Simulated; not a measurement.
# Se6VHf, r2SCAN: a self-consistent calculation at fixed positions

Program: an electronic-structure code (development build), plane waves with its own PAW datasets. The cell is a known structure type with other elements put in, then strained and with its atoms displaced. It was generated, and needn't be a real material.

## Input

Lengths are in Å, energies in eV and positions fractional. Keys for the starting density, mixing and convergence are left out.

```yaml
crystal:
  lattice:
    - [-0.057984, 4.835445, 4.843454]
    - [4.950644, -0.021243, 4.806712]
    - [4.916166, 4.764226, 0.013235]
  atoms:
    - { symbol: Se, position: [0.267581, 0.235394, 0.740155] }
    - { symbol: Se, position: [0.747296, 0.75699, 0.258246] }
    - { symbol: Se, position: [0.76177, 0.241096, 0.240411] }
    - { symbol: Se, position: [0.241489, 0.757944, 0.750471] }
    - { symbol: Se, position: [0.245902, 0.751123, 0.238451] }
    - { symbol: Se, position: [0.749735, 0.251916, 0.754337] }
    - { symbol: V, position: [0.504128, 0.495366, 0.501086] }
    - { symbol: Hf, position: [0.988872, 0.995616, 0.013928] }
kpoints:
  mp_grid: { grid: [3, 3, 3], shift: [0.0, 0.0, 0.0] }
magnetization:
  spin_polarized: false
scf:
  occupations: { method: fermi_dirac }
  lower_state_search: "off"
hamiltonian:
  pseudopotentials: { kind: paw }
  xc: r2scan
basis:
  ecutwfc: 500
```

## Result

- Free energy: -51520.0909 eV per cell, -6440.0114 eV per atom (its zero depends on the PAW datasets)
- Energy extrapolated to zero smearing: -51520.0001 eV per cell
- Valence electrons: 135
- k-points at the start of the run: 14
- Spin: not polarised

Electrons near each atom are the smooth valence density's integral over a sphere (radii in Å: Se 1.40, V 1.40, Hf 1.40). The spheres may overlap, only waves up to 11 Å⁻¹ are summed, and the values aren't ionic charges.

| Atom | Electrons |
|---|---|
| Se 1 | 14.99 |
| Se 2 | 15.14 |
| Se 3 | 15.07 |
| Se 4 | 14.95 |
| Se 5 | 15.09 |
| Se 6 | 15.06 |
| V 7 | 12.26 |
| Hf 8 | 24.75 |

Long-wave Fourier components of the smooth valence density, as its integral over the cell times exp(-iG·r), in electrons:

| h k l | d, Å | Re | Im |
|---|---|---|---|
| 1 0 0 | 5.678 | 12.0 | 1.97 |
| 0 1 0 | 5.620 | 15.0 | 0.36 |
| 1 1 1 | 5.590 | 15.7 | 0.29 |
| 0 0 1 | 5.568 | 12.2 | -1.88 |
| 0 1 1 | 4.962 | 59.6 | -0.82 |
| 1 1 0 | 4.818 | 59.2 | 2.72 |
| 1 0 1 | 4.810 | 59.3 | -2.36 |
| 1 -1 0 | 3.486 | 4.29 | -1.59 |
| 1 0 -1 | 3.465 | 4.47 | 4.78 |
| 1 2 1 | 3.449 | 4.59 | 0.64 |
| 2 1 1 | 3.422 | 4.40 | 2.06 |
| 1 1 2 | 3.421 | 4.36 | -4.23 |
| 0 1 -1 | 3.386 | 4.20 | 2.26 |
| 1 -1 -1 | 2.998 | 0.87 | 3.12 |

This state isn't known to be the ground state.
